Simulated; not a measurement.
# Sn2Ni2Tb2, PBE: a self-consistent calculation at fixed positions

Program: an electronic-structure code (development build), plane waves with its own PAW datasets. The cell is a known structure type with other elements put in, at an estimated volume. It was generated, and needn't be a real material.

## Input

Lengths are in Å, energies in eV and positions fractional. Keys for the starting density, mixing and convergence are left out.

```yaml
crystal:
  lattice:
    - [0.0, 3.22840944, 3.22840944]
    - [3.22840944, 0.0, 3.22840944]
    - [6.45681887, 6.45681887, 0.0]
  atoms:
    - { symbol: Sn, position: [0.5, 0.5, 0.25] }
    - { symbol: Sn, position: [0.5, 0.5, 0.75] }
    - { symbol: Ni, position: [0.0, 0.0, 0.0], spin: 2.0 }
    - { symbol: Ni, position: [0.0, 0.0, 0.5], spin: -2.0 }
    - { symbol: Tb, position: [0.25, 0.25, 0.125], spin: 6.0 }
    - { symbol: Tb, position: [0.25, 0.25, 0.625], spin: -6.0 }
kpoints:
  mp_grid: { grid: [5, 5, 3], shift: [0.0, 0.0, 0.0] }
magnetization:
  spin_polarized: true
scf:
  occupations: { method: fermi_dirac }
hamiltonian:
  pseudopotentials: { kind: paw }
  xc: pbe
basis:
  ecutwfc: 420
```

## Result

- Free energy: -43613.4722 eV per cell, -7268.9120 eV per atom (its zero depends on the PAW datasets)
- Energy extrapolated to zero smearing: -43613.2477 eV per cell
- Valence electrons: 102
- k-points at the start of the run: 24
- Spin: collinear
- Total spin moment of the cell: about 0.0 μB

Electrons near each atom are the smooth valence density's integral over a sphere (radii in Å: Sn 1.40, Ni 1.38, Tb 1.40). The spheres may overlap, only waves up to 11 Å⁻¹ are summed, and the values aren't ionic charges. The spin moments are the program's own, from other spheres that don't overlap.

| Atom | Electrons | Spin moment, μB |
|---|---|---|
| Sn 1 | 12.48 | -0.01 |
| Sn 2 | 12.48 | 0.01 |
| Ni 3 | 17.36 | 0.10 |
| Ni 4 | 17.36 | -0.10 |
| Tb 5 | 17.04 | 5.94 |
| Tb 6 | 17.04 | -5.94 |

Long-wave Fourier components of the smooth valence density, as the integral over the cell of the density times exp(-iG·r), in electrons:

| h k l | d, Å | Re | Im |
|---|---|---|---|
| 0 1 0 | 3.728 | 10.6 | -26.6 |
| 1 0 0 | 3.728 | 10.6 | -26.6 |
| 1 1 2 | 3.728 | 10.6 | 26.6 |
| 0 0 2 | 3.728 | 10.6 | -26.6 |
| 0 1 2 | 3.228 | 21.1 | 0.00 |
| 1 0 2 | 3.228 | 21.1 | 0.00 |
| 1 1 0 | 3.228 | 21.1 | 0.00 |
| 2 1 2 | 2.283 | 53.3 | 0.00 |
| 1 2 2 | 2.283 | 53.3 | 0.00 |
| 1 -1 0 | 2.283 | 53.3 | 0.00 |
| 1 1 4 | 2.283 | 53.3 | 0.00 |
| 0 1 -2 | 2.283 | 53.3 | 0.00 |
| 1 0 -2 | 2.283 | 53.3 | 0.00 |
| 2 0 2 | 1.947 | 10.5 | 14.5 |

This state isn't known to be the ground state. An open f shell has many self-consistent states, and a run often ends in a higher one.
